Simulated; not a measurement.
# RbF3VCl2Ce2O2, a composed functional +U: a self-consistent calculation at fixed positions

Program: an electronic-structure code (development build), plane waves with its own PAW datasets. The cell is a stack of two films. It was generated, and needn't be a real material.

## Input

Lengths are in Å, energies in eV and positions fractional. Keys for the starting density, mixing and convergence are left out.

```yaml
crystal:
  lattice:
    - [4.186183, 0.01919, -0.045586]
    - [0.01919, 4.058217, 0.059727]
    - [-0.124505, 0.163129, 10.91016]
  atoms:
    - { symbol: Rb, position: [0.114605, 0.274373, 0.287085] }
    - { symbol: F, position: [0.638232, 0.293546, 0.10848] }
    - { symbol: F, position: [0.659024, 0.766949, 0.274727] }
    - { symbol: F, position: [0.118197, 0.818959, 0.107304] }
    - { symbol: V, position: [0.63123, 0.778171, 0.089568], spin: 2.0 }
    - { symbol: Cl, position: [0.113029, 0.89235, 0.476554] }
    - { symbol: Cl, position: [0.628187, 0.454085, 0.941663] }
    - { symbol: Ce, position: [0.148625, 0.936547, 0.811666], spin: 1.0 }
    - { symbol: Ce, position: [0.592465, 0.430777, 0.607771], spin: 1.0 }
    - { symbol: O, position: [0.167652, 0.441376, 0.693939] }
    - { symbol: O, position: [0.601453, 0.904844, 0.699441] }
kpoints:
  mp_grid: { grid: [4, 5, 2], shift: [0.0, 0.0, 0.5] }
magnetization:
  spin_polarized: true
scf:
  occupations: { method: fermi_dirac }
hamiltonian:
  pseudopotentials: { kind: paw }
  xc: { exchange: { b88: 0.78, pbe: 0.22 }, correlation: lda }
  hubbard:
    projectors: all-electron-ortho-atomic
    sites:
      - { species: Ce, l: f, u_eff: 5.53 }
      - { species: V, l: d, u_eff: 1.58 }
basis:
  ecutwfc: 420
```

## Result

- Free energy: -25403.5577 eV per cell, -2309.4143 eV per atom (its zero depends on the PAW datasets)
- Energy extrapolated to zero smearing: -25403.5574 eV per cell
- Valence electrons: 93
- k-points at the start of the run: 20
- Spin: collinear
- Total spin moment of the cell: about 5.0 μB

Electrons near each atom are the smooth valence density's integral over a sphere (radii in Å: Rb 1.40, F 0.96, V 1.40, Cl 1.28, Ce 1.40, O 0.95). The spheres may overlap, only waves up to 11 Å⁻¹ are summed, and the values aren't ionic charges. The spin moments are the program's own, from other spheres that don't overlap.

| Atom | Electrons | Spin moment, μB |
|---|---|---|
| Rb 1 | 7.60 | 0.00 |
| F 2 | 6.86 | 0.01 |
| F 3 | 6.74 | 0.02 |
| F 4 | 6.75 | 0.03 |
| V 5 | 12.61 | 1.99 |
| Cl 6 | 6.37 | 0.00 |
| Cl 7 | 6.62 | 0.01 |
| Ce 8 | 9.31 | 0.95 |
| Ce 9 | 9.60 | 0.88 |
| O 10 | 5.84 | -0.01 |
| O 11 | 5.81 | -0.01 |

Long-wave Fourier components of the smooth valence density, as its integral over the cell times exp(-iG·r), in electrons:

| h k l | d, Å | Re | Im |
|---|---|---|---|
| 0 0 1 | 10.905 | 9.54 | -0.73 |
| 0 0 2 | 5.452 | -8.38 | -21.6 |
| 1 0 0 | 4.185 | -8.25 | 6.41 |
| 0 1 0 | 4.057 | 1.13 | 12.6 |
| 1 0 -1 | 3.937 | -14.0 | 9.38 |
| 1 0 1 | 3.878 | 1.82 | 7.79 |
| 0 1 1 | 3.840 | 6.38 | 4.57 |
| 0 1 -1 | 3.766 | -3.43 | 8.82 |
| 0 0 3 | 3.635 | 3.34 | -10.9 |
| 1 0 -2 | 3.357 | -13.8 | -6.82 |
| 0 1 2 | 3.302 | 1.47 | 5.97 |
| 1 0 2 | 3.284 | 6.33 | 17.0 |
| 0 1 -2 | 3.209 | -7.58 | -3.25 |
| 1 1 0 | 2.927 | 1.60 | -6.94 |

This state isn't known to be the ground state. An open f shell has many self-consistent states, and a run often ends in a higher one.
